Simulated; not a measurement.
# Cr2F6, r2SCAN +U: a self-consistent calculation at fixed positions

Program: an electronic-structure code (development build), plane waves with its own PAW datasets. The cell matches entry 2102656 of the Crystallography Open Database, at 0.996 times its volume per atom.

## Input

Lengths are in Å, energies in eV and positions fractional. Keys for the starting density, mixing and convergence are left out.

```yaml
crystal:
  lattice:
    - [2.355871, 1.36016366, 4.39964613]
    - [-2.355871, 1.36016366, 4.39964613]
    - [0.0, -2.72032732, 4.39964613]
  atoms:
    - { symbol: Cr, position: [0.0, 0.0, 0.0] }
    - { symbol: Cr, position: [0.5, 0.5, 0.5] }
    - { symbol: F, position: [0.9014, 0.5986, 0.25] }
    - { symbol: F, position: [0.25, 0.9014, 0.5986] }
    - { symbol: F, position: [0.5986, 0.25, 0.9014] }
    - { symbol: F, position: [0.0986, 0.4014, 0.75] }
    - { symbol: F, position: [0.75, 0.0986, 0.4014] }
    - { symbol: F, position: [0.4014, 0.75, 0.0986] }
kpoints:
  mp_grid: { grid: [5, 5, 5], shift: [0.0, 0.0, 0.0] }
magnetization:
  spin_polarized: true
scf:
  occupations: { method: tetrahedron }
hamiltonian:
  pseudopotentials: { kind: paw }
  xc: r2scan
  hubbard:
    projectors: all-electron-ortho-atomic
    sites: [{ species: Cr, l: d, u_eff: 1.02 }]
basis:
  ecutwfc: 500
```

## Result

- Free energy: -11630.2384 eV per cell, -1453.7798 eV per atom (its zero depends on the PAW datasets)
- Valence electrons: 70
- k-points at the start of the run: 63 (the crystal's symmetry wasn't imposed)
- Spin: collinear
- Total spin moment of the cell: about 0.0 μB

Electrons near each atom are the smooth valence density's integral over a sphere (radii in Å: Cr 1.40, F 0.96). The spheres may overlap, only waves up to 11 Å⁻¹ are summed, and the values aren't ionic charges. The spin moments are the program's own, from other spheres that don't overlap.

| Atom | Electrons | Spin moment, μB |
|---|---|---|
| Cr 1 | 14.42 | -2.37 |
| Cr 2 | 14.42 | 2.37 |
| F 3 | 6.81 | 0.00 |
| F 4 | 6.81 | 0.00 |
| F 5 | 6.81 | 0.00 |
| F 6 | 6.81 | 0.00 |
| F 7 | 6.81 | 0.00 |
| F 8 | 6.81 | 0.00 |

Long-wave Fourier components of the smooth valence density, as its integral over the cell times exp(-iG·r), in electrons:

| h k l | d, Å | Re | Im |
|---|---|---|---|
| 1 1 0 | 3.471 | 21.7 | 0.00 |
| 0 1 1 | 3.471 | 21.7 | 0.00 |
| 1 0 1 | 3.471 | 21.7 | 0.00 |
| 1 1 2 | 2.566 | 14.9 | 0.00 |
| 1 2 1 | 2.566 | 14.9 | 0.00 |
| 2 1 1 | 2.566 | 14.9 | 0.00 |
| 0 1 -1 | 2.356 | 1.60 | 0.00 |
| 1 0 -1 | 2.356 | 1.60 | 0.00 |
| 1 -1 0 | 2.356 | 1.60 | 0.00 |
| 2 2 2 | 2.200 | -11.9 | 0.00 |
| 0 1 2 | 2.077 | 21.5 | 0.00 |
| 1 0 2 | 2.077 | -21.5 | 0.00 |
| 1 2 0 | 2.077 | 21.5 | 0.00 |
| 2 1 0 | 2.077 | -21.5 | 0.00 |

This state isn't known to be the ground state.
